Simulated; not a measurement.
# OH2, r2SCAN: a self-consistent calculation at fixed positions

Program: an electronic-structure code (development build), plane waves with its own PAW datasets. The system is an isolated atom, molecule or cluster in a periodic box.

## Input

Lengths are in Å, energies in eV and positions fractional. Keys for the starting density, mixing and convergence are left out.

```yaml
crystal:
  lattice:
    - [12.376156, 0.0, 0.0]
    - [0.0, 12.153671, 0.0]
    - [0.0, 0.0, 12.16113]
  atoms:
    - { symbol: O, position: [0.473059155, 0.500286768, 0.464921767] }
    - { symbol: H, position: [0.456844122, 0.534792879, 0.535078233] }
    - { symbol: H, position: [0.543155878, 0.465207121, 0.471641506] }
kpoints:
  mp_grid: { grid: [1, 1, 1], shift: [0.0, 0.0, 0.0] }
magnetization:
  spin_polarized: true
scf:
  occupations: { method: gaussian, width: 0.0649 }
hamiltonian:
  pseudopotentials: { kind: paw }
  xc: r2scan
total_charge: 1
basis:
  ecutwfc: 500
```

## Result

- Free energy: -589.5613 eV per cell, -196.5204 eV per atom (its zero depends on the PAW datasets)
- Energy extrapolated to zero smearing: -589.5613 eV per cell
- Valence electrons: 7
- k-points at the start of the run: 1
- Spin: collinear
- Total spin moment of the cell: about 1.0 μB

Electrons near each atom are the smooth valence density's integral over a sphere (radii in Å: O 0.95, H 0.66). The spheres may overlap, only waves up to 11 Å⁻¹ are summed, and the values aren't ionic charges. The spin moments are the program's own, from other spheres that don't overlap.

| Atom | Electrons | Spin moment, μB |
|---|---|---|
| O 1 | 5.62 | 0.35 |
| H 2 | 0.99 | -0.01 |
| H 3 | 0.99 | -0.01 |

Long-wave Fourier components of the smooth valence density, as its integral over the cell times exp(-iG·r), in electrons:

| h k l | d, Å | Re | Im |
|---|---|---|---|
| 1 0 0 | 12.376 | -6.75 | -0.98 |
| 0 0 1 | 12.161 | -6.70 | -1.25 |
| 0 1 0 | 12.154 | -6.85 | 0.01 |
| 1 0 1 | 8.674 | 6.29 | 2.15 |
| 1 0 -1 | 8.674 | 6.63 | -0.27 |
| 1 1 0 | 8.671 | 6.67 | 0.96 |
| 1 -1 0 | 8.671 | 6.54 | 0.97 |
| 0 1 1 | 8.597 | 6.51 | 1.22 |
| 0 1 -1 | 8.597 | 6.59 | -1.24 |
| 1 1 1 | 7.060 | -6.17 | -2.10 |
| 1 1 -1 | 7.060 | -6.59 | 0.28 |
| 1 -1 1 | 7.060 | -6.13 | -2.11 |
| 1 -1 -1 | 7.060 | -6.39 | 0.26 |
| 2 0 0 | 6.188 | 6.05 | 1.82 |

This state isn't known to be the ground state.
